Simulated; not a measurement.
# K3Au3Ru2, PBE: a self-consistent calculation at fixed positions

Program: an electronic-structure code (development build), plane waves with its own PAW datasets. The cell is a known structure type with other elements put in, at an estimated volume. It was generated, and needn't be a real material.

## Input

Lengths are in Å, energies in eV and positions fractional. Keys for the starting density, mixing and convergence are left out.

```yaml
crystal:
  lattice:
    - [5.97241819, 0.0, 0.0]
    - [-2.9862091, 5.17227069, 0.0]
    - [-2.9862091, 1.72409057, 6.91225033]
  atoms:
    - { symbol: K, position: [0.5, 0.5, 0.5] }
    - { symbol: Au, position: [0.5, 0.0, 0.0] }
    - { symbol: Au, position: [0.0, 0.5, 0.0] }
    - { symbol: Au, position: [0.5, 0.5, 0.0] }
    - { symbol: Ru, position: [0.2423, 0.7577, 0.7269], spin: 2, spin_axis: [-0.15473, 0.08537, 0.98426] }
    - { symbol: Ru, position: [0.7577, 0.2423, 0.2731], spin: 2, spin_axis: [-0.96381, -0.0904, -0.25079] }
    - { symbol: K, position: [0.0807, 0.9193, 0.2421] }
    - { symbol: K, position: [0.9193, 0.0807, 0.7579] }
kpoints:
  mp_grid: { grid: [4, 4, 3], shift: [0.0, 0.0, 0.0] }
magnetization:
  noncollinear: true
  spin_orbit: false
scf:
  occupations: { method: fermi_dirac }
hamiltonian:
  pseudopotentials: { kind: paw }
  xc: pbe
basis:
  ecutwfc: 420
```

## Result

- Free energy: -55813.7472 eV per cell, -6976.7184 eV per atom (its zero depends on the PAW datasets)
- Energy extrapolated to zero smearing: -55813.6136 eV per cell
- Valence electrons: 116
- k-points at the start of the run: 17
- Spin: spinor wavefunctions
- Total spin moment of the cell: about (-3.3, 0.0, 2.2) μB

Electrons near each atom are the smooth valence density's integral over a sphere (radii in Å: K 1.40, Au 1.40, Ru 1.40). The spheres may overlap, only waves up to 11 Å⁻¹ are summed, and the values aren't ionic charges. The spin moments are the program's own, under a smooth weight round each atom that overlaps its neighbours', so an atom can show some of a neighbour's spin and they needn't add up to the total.

| Atom | Electrons | Spin moment (x, y, z), μB |
|---|---|---|
| K 1 | 7.82 | -0.01, 0.00, 0.01 |
| Au 2 | 17.90 | -0.09, 0.00, 0.06 |
| Au 3 | 17.90 | -0.09, 0.00, 0.06 |
| Au 4 | 17.90 | -0.09, 0.00, 0.06 |
| Ru 5 | 14.98 | -1.12, 0.00, 0.74 |
| Ru 6 | 14.98 | -1.13, -0.01, 0.73 |
| K 7 | 7.88 | -0.01, 0.00, 0.01 |
| K 8 | 7.88 | -0.01, 0.00, 0.01 |

Long-wave Fourier components of the smooth valence density, as its integral over the cell times exp(-iG·r), in electrons:

| h k l | d, Å | Re | Im |
|---|---|---|---|
| 0 0 1 | 6.912 | 40.7 | 0.00 |
| 0 1 0 | 5.019 | -9.35 | 0.00 |
| 1 0 0 | 5.019 | -9.35 | 0.00 |
| 1 -1 -1 | 5.019 | -9.35 | 0.00 |
| 0 1 1 | 4.628 | -27.0 | 0.00 |
| 1 0 -1 | 4.628 | -27.0 | 0.00 |
| 1 -1 0 | 4.628 | -27.0 | 0.00 |
| 0 1 -1 | 3.662 | 9.17 | 0.00 |
| 1 0 1 | 3.662 | 9.17 | 0.00 |
| 1 -1 -2 | 3.662 | 9.17 | 0.00 |
| 0 0 2 | 3.456 | 12.7 | 0.00 |
| 1 -1 1 | 3.236 | -21.7 | 0.00 |
| 0 1 2 | 3.236 | -21.7 | 0.00 |
| 1 0 -2 | 3.236 | -21.7 | 0.00 |

This state isn't known to be the ground state.
